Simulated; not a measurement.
# NiGa, r2SCAN: a self-consistent calculation at fixed positions

Program: an electronic-structure code (development build), plane waves with its own PAW datasets. The cell is strained, with displaced atoms. It was generated, and needn't be a real material.

## Input

Lengths are in Å, energies in eV and positions fractional. Keys for the starting density, mixing and convergence are left out.

```yaml
crystal:
  lattice:
    - [2.935603, 0.003208, 0.002649]
    - [0.003208, 2.941692, 0.003539]
    - [0.002649, 0.003539, 2.94467]
  atoms:
    - { symbol: Ni, position: [0.524193, 0.517244, 0.509965] }
    - { symbol: Ga, position: [0.014495, 0.998443, 0.915376] }
kpoints:
  mp_grid: { grid: [6, 6, 6], shift: [0.5, 0.5, 0.5] }
magnetization:
  spin_polarized: false
scf:
  occupations: { method: fermi_dirac }
  lower_state_search: "off"
hamiltonian:
  pseudopotentials: { kind: paw }
  xc: r2scan
basis:
  ecutwfc: 500
```

## Result

- Free energy: -9636.1004 eV per cell, -4818.0502 eV per atom (its zero depends on the PAW datasets)
- Energy extrapolated to zero smearing: -9636.0889 eV per cell
- Valence electrons: 31
- k-points at the start of the run: 108
- Spin: not polarised

Electrons near each atom are the smooth valence density's integral over a sphere (radii in Å: Ni 1.38, Ga 1.40). The spheres may overlap, only waves up to 11 Å⁻¹ are summed, and the values aren't ionic charges.

| Atom | Electrons |
|---|---|
| Ni 1 | 17.88 |
| Ga 2 | 12.36 |

Long-wave Fourier components of the smooth valence density, as its integral over the cell times exp(-iG·r), in electrons:

| h k l | d, Å | Re | Im |
|---|---|---|---|
| 0 0 1 | 2.945 | -5.79 | 5.47 |
| 0 1 0 | 2.942 | -4.49 | 1.57 |
| 1 0 0 | 2.936 | -4.44 | 1.24 |
| 0 1 1 | 2.084 | 16.8 | 1.83 |
| 1 0 1 | 2.081 | 17.0 | 0.73 |
| 1 1 0 | 2.080 | 17.6 | -3.37 |
| 0 1 -1 | 2.079 | 17.0 | -4.04 |
| 1 0 -1 | 2.077 | 16.6 | -5.12 |
| 1 -1 0 | 2.076 | 17.9 | -1.19 |
| 1 1 1 | 1.701 | -3.13 | 5.52 |
| 1 -1 -1 | 1.697 | -4.16 | -3.75 |
| 1 1 -1 | 1.697 | -3.91 | -1.71 |
| 1 -1 1 | 1.696 | -3.49 | 3.49 |
| 0 0 2 | 1.472 | 10.2 | 3.67 |

This state isn't known to be the ground state.
